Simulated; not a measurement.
# K2In2Hf2Se6, r2SCAN with spin-orbit coupling: a self-consistent calculation at fixed positions

Program: an electronic-structure code (development build), plane waves with its own PAW datasets. The cell is a known structure type with other elements put in, then strained and with its atoms displaced. It was generated, and needn't be a real material.

## Input

Lengths are in Å, energies in eV and positions fractional. Keys for the starting density, mixing and convergence are left out.

```yaml
crystal:
  lattice:
    - [3.896901, -0.135727, 0.061914]
    - [2.204259, -7.809623, -0.283767]
    - [-0.162672, -0.43874, -10.785534]
  atoms:
    - { symbol: K, position: [0.736282, 0.508496, 0.748229] }
    - { symbol: K, position: [0.282826, 0.477052, 0.264796] }
    - { symbol: In, position: [0.450408, 0.064741, 0.743596] }
    - { symbol: In, position: [0.585699, 0.91535, 0.255692] }
    - { symbol: Hf, position: [0.972557, 0.996751, 0.996611] }
    - { symbol: Hf, position: [0.989693, 0.995322, 0.499173] }
    - { symbol: Se, position: [0.075722, 0.878383, 0.754706] }
    - { symbol: Se, position: [0.935718, 0.128747, 0.243365] }
    - { symbol: Se, position: [0.415414, 0.234335, 0.954156] }
    - { symbol: Se, position: [0.627933, 0.755981, 0.445398] }
    - { symbol: Se, position: [0.667324, 0.767481, 0.040502] }
    - { symbol: Se, position: [0.374953, 0.244225, 0.553547] }
kpoints:
  mp_grid: { grid: [5, 3, 2], shift: [0.0, 0.0, 0.0] }
magnetization:
  noncollinear: true
  spin_orbit: true
scf:
  occupations: { method: fermi_dirac, width: 0.0123 }
hamiltonian:
  pseudopotentials: { kind: paw_fr }
  xc: r2scan
basis:
  ecutwfc: 500
```

## Result

- Free energy: -78560.8283 eV per cell, -6546.7357 eV per atom (its zero depends on the PAW datasets)
- Energy extrapolated to zero smearing: -78560.8255 eV per cell
- Valence electrons: 192
- k-points at the start of the run: 16
- Spin: spinor wavefunctions, with every site's spin moment under 0.01 μB

Electrons near each atom are the smooth valence density's integral over a sphere (radii in Å: K 1.40, In 1.40, Hf 1.40, Se 1.40). The spheres may overlap, only waves up to 11 Å⁻¹ are summed, and the values aren't ionic charges.

| Atom | Electrons |
|---|---|
| K 1 | 7.82 |
| K 2 | 7.81 |
| In 3 | 11.81 |
| In 4 | 11.77 |
| Hf 5 | 24.04 |
| Hf 6 | 23.88 |
| Se 7 | 15.34 |
| Se 8 | 15.20 |
| Se 9 | 15.21 |
| Se 10 | 15.25 |
| Se 11 | 15.20 |
| Se 12 | 15.20 |

Long-wave Fourier components of the smooth valence density, as its integral over the cell times exp(-iG·r), in electrons:

| h k l | d, Å | Re | Im |
|---|---|---|---|
| 0 0 1 | 10.754 | -0.06 | 0.84 |
| 0 1 0 | 7.708 | 78.7 | 1.27 |
| 0 1 1 | 6.526 | 8.18 | 1.23 |
| 0 1 -1 | 6.033 | -2.85 | -1.50 |
| 0 0 2 | 5.377 | 27.7 | 2.87 |
| 0 1 2 | 4.592 | 17.5 | 1.05 |
| 0 1 -2 | 4.248 | 26.5 | 1.45 |
| 0 2 0 | 3.854 | 12.4 | 4.75 |
| 1 1 0 | 3.834 | 8.03 | 10.6 |
| 0 2 1 | 3.728 | -7.25 | 2.72 |
| 1 0 0 | 3.710 | 9.37 | 10.4 |
| 1 1 -1 | 3.628 | 7.37 | 4.37 |
| 1 1 1 | 3.596 | -6.58 | 7.40 |
| 0 0 3 | 3.585 | 5.04 | 1.46 |

A later search on this cell and these settings reached a state 16 meV per atom lower, so the state above isn't the ground state.
